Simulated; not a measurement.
# Yb3Ag3Ge3, a composed functional: a self-consistent calculation at fixed positions

Program: an electronic-structure code (development build), plane waves with its own PAW datasets. The cell is a known structure type with other elements put in, then strained and with its atoms displaced. It was generated, and needn't be a real material.

## Input

Lengths are in Å, energies in eV and positions fractional. Keys for the starting density, mixing and convergence are left out.

```yaml
crystal:
  lattice:
    - [6.868111, 0.001872, -0.134499]
    - [-3.432434, 6.299878, 0.125836]
    - [-0.079459, 0.039966, 4.169341]
  atoms:
    - { symbol: Yb, position: [0.578702, 0.996338, 0.988355] }
    - { symbol: Yb, position: [0.430118, 0.426437, 0.005929] }
    - { symbol: Yb, position: [0.991256, 0.584759, 0.001635] }
    - { symbol: Ag, position: [0.33443, 0.666375, 0.486756] }
    - { symbol: Ag, position: [0.662515, 0.327462, 0.486846] }
    - { symbol: Ag, position: [0.986797, 0.987915, 0.991196] }
    - { symbol: Ge, position: [0.250852, 0.002832, 0.504469] }
    - { symbol: Ge, position: [0.755035, 0.752665, 0.483775] }
    - { symbol: Ge, position: [0.988595, 0.241473, 0.533577] }
kpoints:
  mp_grid: { grid: [3, 3, 4], shift: [0.5, 0.0, 0.5] }
magnetization:
  spin_polarized: false
scf:
  occupations: { method: methfessel_paxton, width: 0.0135 }
  lower_state_search: "off"
hamiltonian:
  pseudopotentials: { kind: paw }
  xc: { exchange: { pbe: 0.43, rpbe: 0.57 }, correlation: lda }
basis:
  ecutwfc: 420
```

## Result

- Free energy: -77598.7255 eV per cell, -8622.0806 eV per atom (its zero depends on the PAW datasets)
- Energy extrapolated to zero smearing: -77598.7254 eV per cell
- Valence electrons: 171
- k-points at the start of the run: 18
- Spin: not polarised

Electrons near each atom are the smooth valence density's integral over a sphere (radii in Å: Yb 1.40, Ag 1.40, Ge 1.40). The spheres may overlap, only waves up to 11 Å⁻¹ are summed, and the values aren't ionic charges.

| Atom | Electrons |
|---|---|
| Yb 1 | 22.16 |
| Yb 2 | 22.12 |
| Yb 3 | 22.14 |
| Ag 4 | 18.33 |
| Ag 5 | 18.37 |
| Ag 6 | 18.33 |
| Ge 7 | 12.98 |
| Ge 8 | 13.03 |
| Ge 9 | 12.99 |

Long-wave Fourier components of the smooth valence density, as its integral over the cell times exp(-iG·r), in electrons:

| h k l | d, Å | Re | Im |
|---|---|---|---|
| 0 1 0 | 6.300 | -2.31 | 2.61 |
| 1 0 0 | 6.031 | -4.54 | 4.39 |
| 1 -1 0 | 6.025 | -2.57 | -1.67 |
| 0 0 1 | 4.166 | 8.88 | 0.34 |
| 1 1 0 | 3.584 | 11.7 | 13.0 |
| 1 -2 0 | 3.581 | 8.44 | 11.3 |
| 0 1 1 | 3.506 | 5.59 | 7.21 |
| 1 -1 -1 | 3.498 | 7.62 | -0.32 |
| 1 0 -1 | 3.469 | 3.38 | -0.92 |
| 0 1 -1 | 3.445 | -0.39 | -1.51 |
| 2 -1 0 | 3.432 | 9.52 | -10.8 |
| 1 0 1 | 3.389 | 3.80 | 5.79 |
| 1 -1 1 | 3.360 | 2.17 | -1.98 |
| 0 2 0 | 3.150 | 24.4 | -0.17 |

This state isn't known to be the ground state.
